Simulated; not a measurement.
# Sr4F4Bi4S8, r2SCAN: a self-consistent calculation at fixed positions

Program: an electronic-structure code (development build), plane waves with its own PAW datasets. The cell is disordered. It was generated, and needn't be a real material.

## Input

Lengths are in Å, energies in eV and positions fractional. Keys for the starting density, mixing and convergence are left out.

```yaml
crystal:
  lattice:
    - [7.817702, -0.932925, -0.511985]
    - [0.10408, 8.317297, -1.231697]
    - [-0.14093, -0.705987, 8.113174]
  atoms:
    - { symbol: Sr, position: [0.103448, 0.105945, 0.807392] }
    - { symbol: Sr, position: [0.888859, 0.465269, 0.710197] }
    - { symbol: Sr, position: [0.709501, 0.241958, 0.037293] }
    - { symbol: Sr, position: [0.221722, 0.997243, 0.310926] }
    - { symbol: F, position: [0.059745, 0.233297, 0.163905] }
    - { symbol: F, position: [0.994372, 0.827112, 0.939411] }
    - { symbol: F, position: [0.534666, 0.809652, 0.230571] }
    - { symbol: F, position: [0.404572, 0.998913, 0.015094] }
    - { symbol: Bi, position: [0.340887, 0.68456, 0.879644] }
    - { symbol: Bi, position: [0.806494, 0.053489, 0.44111] }
    - { symbol: Bi, position: [0.236843, 0.426019, 0.460122] }
    - { symbol: Bi, position: [0.91813, 0.648744, 0.146492] }
    - { symbol: S, position: [0.602183, 0.501949, 0.352767] }
    - { symbol: S, position: [0.666218, 0.858635, 0.83536] }
    - { symbol: S, position: [0.215726, 0.773134, 0.57667] }
    - { symbol: S, position: [0.479583, 0.06275, 0.693053] }
    - { symbol: S, position: [0.875379, 0.741394, 0.503272] }
    - { symbol: S, position: [0.550062, 0.789557, 0.512716] }
    - { symbol: S, position: [0.332934, 0.574264, 0.188179] }
    - { symbol: S, position: [0.538932, 0.265917, 0.503625] }
kpoints:
  mp_grid: { grid: [3, 3, 3], shift: [0.0, 0.0, 0.0] }
magnetization:
  spin_polarized: false
scf:
  occupations: { method: fermi_dirac }
  lower_state_search: "off"
hamiltonian:
  pseudopotentials: { kind: paw }
  xc: r2scan
basis:
  ecutwfc: 500
```

## Result

- Free energy: -74353.7719 eV per cell, -3717.6886 eV per atom (its zero depends on the PAW datasets)
- Energy extrapolated to zero smearing: -74353.6453 eV per cell
- Valence electrons: 176
- k-points at the start of the run: 14
- Spin: not polarised

Electrons near each atom are the smooth valence density's integral over a sphere (radii in Å: Sr 1.40, F 0.96, Bi 1.40, S 1.32). The spheres may overlap, only waves up to 11 Å⁻¹ are summed, and the values aren't ionic charges.

| Atom | Electrons |
|---|---|
| Sr 1 | 7.90 |
| Sr 2 | 7.95 |
| Sr 3 | 7.91 |
| Sr 4 | 7.90 |
| F 5 | 6.66 |
| F 6 | 6.65 |
| F 7 | 6.64 |
| F 8 | 6.66 |
| Bi 9 | 12.54 |
| Bi 10 | 12.72 |
| Bi 11 | 12.66 |
| Bi 12 | 12.66 |
| S 13 | 5.15 |
| S 14 | 5.04 |
| S 15 | 5.17 |
| S 16 | 5.13 |
| S 17 | 5.13 |
| S 18 | 4.97 |
| S 19 | 5.05 |
| S 20 | 5.15 |

Long-wave Fourier components of the smooth valence density, as the integral over the cell of the density times exp(-iG·r), in electrons:

| h k l | d, Å | Re | Im |
|---|---|---|---|
| 0 1 0 | 8.125 | 7.48 | 17.9 |
| 0 0 1 | 7.886 | -5.14 | -10.6 |
| 1 0 0 | 7.817 | 3.57 | -5.91 |
| 0 1 -1 | 6.492 | 5.60 | 7.18 |
| 1 -1 0 | 5.989 | -9.11 | 11.1 |
| 1 0 -1 | 5.841 | 1.18 | -1.63 |
| 1 1 0 | 5.335 | -1.29 | 0.58 |
| 1 0 1 | 5.301 | 8.05 | -4.47 |
| 0 1 1 | 5.081 | 1.85 | 16.1 |
| 1 -1 1 | 5.025 | -11.0 | -23.5 |
| 1 1 -1 | 4.964 | 1.38 | -20.1 |
| 1 -1 -1 | 4.549 | -14.1 | -3.04 |
| 0 2 0 | 4.062 | -2.97 | -9.80 |
| 0 2 -1 | 4.027 | -15.7 | -11.2 |

This state isn't known to be the ground state.
